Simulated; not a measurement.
# B2N3NbCe2Ni2, PBE: a self-consistent calculation at fixed positions

Program: an electronic-structure code (development build), plane waves with its own PAW datasets. The cell is a crystal's, with a point defect. It was generated, and needn't be a real material.

## Input

Lengths are in Å, energies in eV and positions fractional. Keys for the starting density, mixing and convergence are left out.

```yaml
crystal:
  lattice:
    - [-0.045394, 3.444779, 0.031367]
    - [3.439832, -0.045394, -0.039087]
    - [1.807893, 1.610878, -9.813783]
  atoms:
    - { symbol: B, position: [0.2022, 0.18869, 0.591886] }
    - { symbol: B, position: [0.791946, 0.800274, 0.396916] }
    - { symbol: "N", position: [0.147365, 0.116174, 0.765316] }
    - { symbol: "N", position: [0.8874, 0.840963, 0.222883] }
    - { symbol: Nb, position: [0.378698, 0.356675, 0.260627] }
    - { symbol: Ce, position: [0.619102, 0.576842, 0.735608] }
    - { symbol: "N", position: [0.467517, 0.491678, 0.993864] }
    - { symbol: Ce, position: [0.94751, 0.016057, 0.993029] }
    - { symbol: Ni, position: [0.265311, 0.727903, 0.50778] }
    - { symbol: Ni, position: [0.77478, 0.271238, 0.496082] }
kpoints:
  mp_grid: { grid: [5, 5, 2], shift: [0.5, 0.5, 0.5] }
magnetization:
  spin_polarized: false
scf:
  occupations: { method: fermi_dirac }
  lower_state_search: "off"
hamiltonian:
  pseudopotentials: { kind: paw }
  xc: pbe
basis:
  ecutwfc: 420
```

## Result

- Free energy: -30853.3866 eV per cell, -3085.3387 eV per atom (its zero depends on the PAW datasets)
- Energy extrapolated to zero smearing: -30853.2748 eV per cell
- Valence electrons: 94
- k-points at the start of the run: 25
- Spin: not polarised

Electrons near each atom are the smooth valence density's integral over a sphere (radii in Å: B 1.15, N 1.02, Nb 1.40, Ce 1.40, Ni 1.38). The spheres may overlap, only waves up to 11 Å⁻¹ are summed, and the values aren't ionic charges.

| Atom | Electrons |
|---|---|
| B 1 | 3.58 |
| B 2 | 3.26 |
| N 3 | 5.04 |
| N 4 | 4.87 |
| Nb 5 | 11.05 |
| Ce 6 | 9.68 |
| N 7 | 4.83 |
| Ce 8 | 9.67 |
| Ni 9 | 18.81 |
| Ni 10 | 18.80 |

Long-wave Fourier components of the smooth valence density, as its integral over the cell times exp(-iG·r), in electrons:

| h k l | d, Å | Re | Im |
|---|---|---|---|
| 0 0 1 | 9.807 | -24.3 | -0.24 |
| 0 0 2 | 4.903 | 20.0 | -0.41 |
| 1 0 0 | 3.402 | -1.20 | -1.14 |
| 0 1 1 | 3.400 | 3.94 | 0.46 |
| 1 0 1 | 3.381 | 0.57 | 2.21 |
| 0 1 0 | 3.374 | -5.90 | -3.52 |
| 0 0 3 | 3.269 | -18.4 | 3.98 |
| 0 1 2 | 3.071 | 4.12 | 2.07 |
| 1 0 -1 | 3.069 | 1.40 | 0.17 |
| 1 0 2 | 3.025 | 3.79 | 2.50 |
| 0 1 -1 | 3.016 | 7.15 | -1.02 |
| 0 1 3 | 2.615 | 2.00 | -2.57 |
| 1 0 -2 | 2.611 | 5.59 | 2.75 |
| 1 0 3 | 2.565 | 3.06 | -1.29 |

This state isn't known to be the ground state.
